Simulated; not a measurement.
# Ba2MnTeO6, a composed functional +U: a self-consistent calculation at fixed positions

Program: an electronic-structure code (development build), plane waves with its own PAW datasets. The cell is a slab in vacuum. It was generated, and needn't be a real material.

## Input

Lengths are in Å, energies in eV and positions fractional. Keys for the starting density, mixing and convergence are left out.

```yaml
crystal:
  lattice:
    - [5.630811, 0.0, 0.0]
    - [-2.544372, -4.860841, 0.0]
    - [0.0, 0.0, 20.72850435]
  atoms:
    - { symbol: Ba, position: [0.519699, 0.46263, 0.58178115] }
    - { symbol: Ba, position: [0.870749, 0.120848, 0.47057043] }
    - { symbol: Mn, position: [0.193644, 0.795469, 0.53097372], spin: 4.5 }
    - { symbol: Te, position: [0.529316, 0.439713, 0.41006335] }
    - { symbol: O, position: [0.985534, 0.968065, 0.58993665] }
    - { symbol: O, position: [0.372734, 0.156639, 0.45787015] }
    - { symbol: O, position: [0.384551, 0.613317, 0.46332164] }
    - { symbol: O, position: [0.011277, 0.43481, 0.58585539] }
    - { symbol: O, position: [0.537192, 0.95483, 0.58890301] }
    - { symbol: O, position: [0.832377, 0.620909, 0.45807561] }
kpoints:
  mp_grid: { grid: [4, 4, 1], shift: [0.0, 0.5, 0.0] }
magnetization:
  spin_polarized: true
scf:
  occupations: { method: gaussian, width: 0.0791 }
hamiltonian:
  pseudopotentials: { kind: paw }
  xc: { exchange: b88, correlation: lda }
  hubbard:
    projectors: all-electron-ortho-atomic
    sites: [{ species: Mn, l: d, u_eff: 4.58 }]
efield:
  axis: 3
  dipole_correction: true
basis:
  ecutwfc: 420
```

## Result

- Free energy: -26523.8174 eV per cell, -2652.3817 eV per atom (its zero depends on the PAW datasets)
- Energy extrapolated to zero smearing: -26523.8132 eV per cell
- Valence electrons: 87
- k-points at the start of the run: 8
- Spin: collinear
- Total spin moment of the cell: about 3.0 μB

Electrons near each atom are the smooth valence density's integral over a sphere (radii in Å: Ba 1.40, Mn 1.40, Te 1.40, O 0.95). The spheres may overlap, only waves up to 11 Å⁻¹ are summed, and the values aren't ionic charges. The spin moments are the program's own, from other spheres that don't overlap.

| Atom | Electrons | Spin moment, μB |
|---|---|---|
| Ba 1 | 7.40 | 0.01 |
| Ba 2 | 7.43 | 0.01 |
| Mn 3 | 14.09 | 3.96 |
| Te 4 | 15.47 | 0.01 |
| O 5 | 5.43 | -0.61 |
| O 6 | 5.93 | 0.01 |
| O 7 | 5.78 | 0.01 |
| O 8 | 5.47 | -0.52 |
| O 9 | 5.47 | -0.51 |
| O 10 | 5.82 | 0.01 |

Eigenvalues of the Hubbard occupation matrices (spin up; spin down):

- Mn 3 3d: 0.92 0.93 0.99 1.00 1.00; 0.04 0.05 0.05 0.11 0.12

Long-wave Fourier components of the smooth valence density, as the integral over the cell of the density times exp(-iG·r), in electrons:

| h k l | d, Å | Re | Im |
|---|---|---|---|
| 0 0 1 | 20.729 | -78.5 | 2.54 |
| 0 0 2 | 10.364 | 56.1 | -3.76 |
| 0 0 3 | 6.910 | -27.5 | 2.80 |
| 0 0 4 | 5.182 | 1.49 | 0.27 |
| 1 0 0 | 4.989 | -9.46 | -5.62 |
| 0 1 0 | 4.861 | -9.02 | 5.03 |
| 1 0 1 | 4.850 | 10.0 | 13.9 |
| 1 0 -1 | 4.850 | 4.90 | -1.72 |
| 1 -1 0 | 4.753 | 5.01 | -10.6 |
| 0 1 1 | 4.732 | 2.81 | 1.81 |
| 0 1 -1 | 4.732 | 11.8 | -13.1 |
| 1 -1 1 | 4.633 | -7.17 | 2.00 |
| 1 -1 -1 | 4.633 | 0.72 | 17.3 |
| 1 0 2 | 4.495 | -7.18 | -20.4 |

This state isn't known to be the ground state.
